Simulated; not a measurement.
# Ga6Nb2, HSE06: a self-consistent calculation at fixed positions

Program: an electronic-structure code (development build), plane waves with its own PAW datasets. The cell is strained, with displaced atoms. It was generated, and needn't be a real material.

## Input

Lengths are in Å, energies in eV and positions fractional. Keys for the starting density, mixing and convergence are left out.

```yaml
crystal:
  lattice:
    - [-1.886508, 5.656817, 4.333317]
    - [3.773855, 0.000635, -0.000464]
    - [1.887778, 1.886493, -4.333923]
  atoms:
    - { symbol: Ga, position: [0.238929, 0.469381, 0.234211] }
    - { symbol: Ga, position: [0.744271, 0.504433, 0.745664] }
    - { symbol: Ga, position: [0.37578, 0.219916, 0.915493] }
    - { symbol: Ga, position: [0.862322, 0.225562, 0.370606] }
    - { symbol: Ga, position: [0.100644, 0.739574, 0.609136] }
    - { symbol: Ga, position: [0.604724, 0.736832, 0.141144] }
    - { symbol: Nb, position: [0.018233, 0.970743, 0.018445] }
    - { symbol: Nb, position: [0.496059, 0.055388, 0.487465] }
kpoints:
  mp_grid: { grid: [2, 3, 2], shift: [0, 0, 0] }
magnetization:
  spin_polarized: false
scf:
  occupations: { method: gaussian, width: 0.0713 }
hamiltonian:
  pseudopotentials: { kind: paw }
  xc: hse06
basis:
  ecutwfc: 420
```

## Result

The hybrid ran on the mesh above. Its free energy and density were then corrected to a 3×5×4 mesh, by adding the change that a PBE run showed between the two meshes.

- Free energy: -31811.2815 eV per cell, -3976.4102 eV per atom (its zero depends on the PAW datasets)
- Valence electrons: 104
- k-points at the start of the run: 8
- Spin: not polarised

Electrons near each atom are the smooth valence density's integral over a sphere (radii in Å: Ga 1.40, Nb 1.40). The spheres may overlap, only waves up to 11 Å⁻¹ are summed, and the values aren't ionic charges.

| Atom | Electrons |
|---|---|
| Ga 1 | 12.52 |
| Ga 2 | 12.22 |
| Ga 3 | 12.33 |
| Ga 4 | 12.27 |
| Ga 5 | 12.23 |
| Ga 6 | 12.36 |
| Nb 7 | 11.54 |
| Nb 8 | 11.54 |

Long-wave Fourier components of the smooth valence density, as its integral over the cell times exp(-iG·r), in electrons:

| h k l | d, Å | Re | Im |
|---|---|---|---|
| 1 0 0 | 6.916 | -0.23 | -0.65 |
| 0 0 1 | 4.587 | 1.10 | -5.82 |
| 1 0 -1 | 4.333 | -2.14 | -6.95 |
| 1 -1 -1 | 3.460 | -5.71 | 2.61 |
| 0 1 0 | 3.460 | -2.32 | -2.68 |
| 1 0 1 | 3.459 | -8.04 | -3.19 |
| 2 0 0 | 3.458 | 0.10 | -2.90 |
| 0 1 1 | 3.313 | -2.72 | -0.72 |
| 1 -1 0 | 3.312 | 1.39 | -6.12 |
| 2 0 -1 | 3.150 | -0.29 | 1.24 |
| 1 1 0 | 2.914 | -1.73 | 2.73 |
| 2 -1 -1 | 2.914 | 2.56 | -5.28 |
| 1 1 1 | 2.668 | -5.25 | -3.62 |
| 2 -1 0 | 2.667 | -5.72 | -1.55 |

This state isn't known to be the ground state.
